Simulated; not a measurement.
# Ni4C2, PBE: a self-consistent calculation at fixed positions

Program: an electronic-structure code (development build), plane waves with its own PAW datasets. The cell is a known structure type with other elements put in, then strained and with its atoms displaced. It was generated, and needn't be a real material.

## Input

Lengths are in Å, energies in eV and positions fractional. Keys for the starting density, mixing and convergence are left out.

```yaml
crystal:
  lattice:
    - [2.888955, 0.004177, -0.000638]
    - [0.006412, 4.441301, -0.006211]
    - [-0.000962, -0.006105, 4.360311]
  atoms:
    - { symbol: Ni, position: [0.004194, 0.344794, 0.248114] }
    - { symbol: Ni, position: [0.501924, 0.13887, 0.764101] }
    - { symbol: Ni, position: [0.98739, 0.663457, 0.740589] }
    - { symbol: Ni, position: [0.530269, 0.86148, 0.246481] }
    - { symbol: C, position: [0.995216, 0.979828, 0.980583] }
    - { symbol: C, position: [0.488451, 0.506943, 0.499326] }
kpoints:
  mp_grid: { grid: [6, 4, 4], shift: [0.5, 0.5, 0.0] }
magnetization:
  spin_polarized: false
scf:
  occupations: { method: fermi_dirac }
  lower_state_search: "off"
hamiltonian:
  pseudopotentials: { kind: paw }
  xc: pbe
basis:
  ecutwfc: 420
```

## Result

- Free energy: -23859.2054 eV per cell, -3976.5342 eV per atom (its zero depends on the PAW datasets)
- Energy extrapolated to zero smearing: -23859.1664 eV per cell
- Valence electrons: 80
- k-points at the start of the run: 48
- Spin: not polarised

Electrons near each atom are the smooth valence density's integral over a sphere (radii in Å: Ni 1.38, C 1.06). The spheres may overlap, only waves up to 11 Å⁻¹ are summed, and the values aren't ionic charges.

| Atom | Electrons |
|---|---|
| Ni 1 | 18.22 |
| Ni 2 | 18.47 |
| Ni 3 | 18.63 |
| Ni 4 | 18.41 |
| C 5 | 4.30 |
| C 6 | 4.01 |

Long-wave Fourier components of the smooth valence density, as its integral over the cell times exp(-iG·r), in electrons:

| h k l | d, Å | Re | Im |
|---|---|---|---|
| 0 1 0 | 4.441 | 3.26 | 0.94 |
| 0 0 1 | 4.360 | 0.97 | 0.26 |
| 0 1 -1 | 3.116 | 8.23 | -2.21 |
| 0 1 1 | 3.107 | 3.85 | -0.46 |
| 1 0 0 | 2.889 | 0.20 | 3.31 |
| 1 1 0 | 2.425 | -27.6 | 2.08 |
| 1 -1 0 | 2.418 | -22.1 | 0.81 |
| 1 0 -1 | 2.409 | 0.67 | 0.20 |
| 1 0 1 | 2.408 | 2.39 | 0.18 |
| 0 2 0 | 2.221 | -10.4 | 0.77 |
| 0 0 2 | 2.180 | -41.6 | 0.30 |
| 1 1 -1 | 2.121 | 32.7 | -1.64 |
| 1 1 1 | 2.118 | -33.6 | 1.94 |
| 1 -1 1 | 2.116 | 36.3 | -0.73 |

This state isn't known to be the ground state.
